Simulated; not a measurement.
# YSi2Pt2, PBE: a self-consistent calculation at fixed positions

Program: an electronic-structure code (development build), plane waves with its own PAW datasets. The cell is strained, with displaced atoms. It was generated, and needn't be a real material.

## Input

Lengths are in Å, energies in eV and positions fractional. Keys for the starting density, mixing and convergence are left out.

```yaml
crystal:
  lattice:
    - [-0.036805, 4.228023, -0.041761]
    - [4.197014, -0.036805, -0.041276]
    - [2.128782, 2.144859, -5.023053]
  atoms:
    - { symbol: "Y", position: [0.995576, 0.99796, 0.998037] }
    - { symbol: Si, position: [0.389522, 0.360114, 0.250428] }
    - { symbol: Si, position: [0.635812, 0.626003, 0.747068] }
    - { symbol: Pt, position: [0.751296, 0.265302, 0.485784] }
    - { symbol: Pt, position: [0.25058, 0.757593, 0.510026] }
kpoints:
  mp_grid: { grid: [5, 5, 4], shift: [0.5, 0.5, 0.0] }
magnetization:
  spin_polarized: false
scf:
  occupations: { method: fermi_dirac }
  lower_state_search: "off"
hamiltonian:
  pseudopotentials: { kind: paw }
  xc: pbe
basis:
  ecutwfc: 420
```

## Result

- Free energy: -30171.3285 eV per cell, -6034.2657 eV per atom (its zero depends on the PAW datasets)
- Energy extrapolated to zero smearing: -30171.2805 eV per cell
- Valence electrons: 55
- k-points at the start of the run: 51
- Spin: not polarised

Electrons near each atom are the smooth valence density's integral over a sphere (radii in Å: Y 1.40, Si 1.40, Pt 1.40). The spheres may overlap, only waves up to 11 Å⁻¹ are summed, and the values aren't ionic charges.

| Atom | Electrons |
|---|---|
| Y 1 | 8.80 |
| Si 2 | 3.82 |
| Si 3 | 3.77 |
| Pt 4 | 17.24 |
| Pt 5 | 17.26 |

Long-wave Fourier components of the smooth valence density, as its integral over the cell times exp(-iG·r), in electrons:

| h k l | d, Å | Re | Im |
|---|---|---|---|
| 0 0 1 | 4.980 | -21.6 | -0.29 |
| 1 0 1 | 3.919 | 6.12 | 0.48 |
| 0 1 1 | 3.895 | 2.59 | 0.11 |
| 1 0 0 | 3.863 | 4.10 | 0.41 |
| 0 1 0 | 3.840 | 3.56 | 0.03 |
| 1 -1 0 | 3.005 | -14.4 | -1.67 |
| 1 1 1 | 2.952 | -14.3 | 1.61 |
| 1 0 2 | 2.637 | 2.54 | 0.11 |
| 0 1 2 | 2.629 | 7.74 | 0.11 |
| 1 0 -1 | 2.586 | 3.67 | 0.02 |
| 0 1 -1 | 2.579 | 7.02 | -0.12 |
| 1 -1 1 | 2.573 | 22.5 | 1.61 |
| 1 -1 -1 | 2.573 | 22.7 | 1.01 |
| 1 1 2 | 2.571 | 22.5 | -0.67 |

This state isn't known to be the ground state.
